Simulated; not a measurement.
# N2Li8H2, a composed functional: a self-consistent calculation at fixed positions

Program: an electronic-structure code (development build), plane waves with its own PAW datasets. The cell is strained, with displaced atoms. It was generated, and needn't be a real material.

## Input

Lengths are in Å, energies in eV and positions fractional. Keys for the starting density, mixing and convergence are left out.

```yaml
crystal:
  lattice:
    - [-0.000268, 4.883701, 0.034679]
    - [4.775394, -0.000268, 0.027294]
    - [2.359922, 2.406597, -4.727867]
  atoms:
    - { symbol: "N", position: [0.877902, 0.620376, 0.746169] }
    - { symbol: "N", position: [0.146058, 0.377541, 0.250006] }
    - { symbol: Li, position: [0.80829, 0.961908, 0.463181] }
    - { symbol: Li, position: [0.503645, 0.718229, 0.93075] }
    - { symbol: Li, position: [0.233279, 0.601501, 0.442284] }
    - { symbol: Li, position: [0.080143, 0.326718, 0.947348] }
    - { symbol: Li, position: [0.188155, 0.03999, 0.559011] }
    - { symbol: Li, position: [0.530132, 0.25181, 0.059275] }
    - { symbol: Li, position: [0.753463, 0.416721, 0.566972] }
    - { symbol: Li, position: [0.893257, 0.678233, 0.072048] }
    - { symbol: H, position: [0.368332, 0.104763, 0.766007] }
    - { symbol: H, position: [0.635837, 0.861556, 0.244869] }
kpoints:
  mp_grid: { grid: [4, 4, 4], shift: [0.0, 0.5, 0.0] }
magnetization:
  spin_polarized: false
scf:
  occupations: { method: fermi_dirac }
  lower_state_search: "off"
hamiltonian:
  pseudopotentials: { kind: paw }
  xc: { exchange: slater, correlation: lda }
basis:
  ecutwfc: 420
```

## Result

- Free energy: -2397.6815 eV per cell, -199.8068 eV per atom (its zero depends on the PAW datasets)
- Energy extrapolated to zero smearing: -2397.6815 eV per cell
- Valence electrons: 36
- k-points at the start of the run: 32
- Spin: not polarised

Electrons near each atom are the smooth valence density's integral over a sphere (radii in Å: N 1.02, Li 1.40, H 0.66). The spheres may overlap, only waves up to 11 Å⁻¹ are summed, and the values aren't ionic charges.

| Atom | Electrons |
|---|---|
| N 1 | 4.83 |
| N 2 | 4.75 |
| Li 3 | 3.33 |
| Li 4 | 3.59 |
| Li 5 | 3.49 |
| Li 6 | 3.37 |
| Li 7 | 3.35 |
| Li 8 | 3.36 |
| Li 9 | 3.35 |
| Li 10 | 3.27 |
| H 11 | 0.62 |
| H 12 | 0.64 |

Long-wave Fourier components of the smooth valence density, as its integral over the cell times exp(-iG·r), in electrons:

| h k l | d, Å | Re | Im |
|---|---|---|---|
| 0 0 1 | 4.758 | -0.14 | 0.31 |
| 1 0 0 | 4.370 | 6.08 | 0.38 |
| 1 0 1 | 4.319 | -7.47 | 0.77 |
| 0 1 0 | 4.288 | -7.14 | 0.28 |
| 0 1 1 | 4.248 | -6.76 | -0.35 |
| 1 -1 0 | 3.414 | 0.86 | -0.22 |
| 1 1 1 | 3.414 | 0.70 | -0.07 |
| 1 1 0 | 2.798 | -8.29 | 0.08 |
| 1 -1 -1 | 2.777 | -6.81 | 0.56 |
| 1 -1 1 | 2.772 | 7.67 | -0.22 |
| 1 1 2 | 2.750 | 7.43 | 0.25 |
| 1 0 -1 | 2.678 | 1.11 | 0.19 |
| 0 1 -1 | 2.656 | 0.34 | -0.44 |
| 1 0 2 | 2.643 | 0.12 | 0.10 |

This state isn't known to be the ground state.
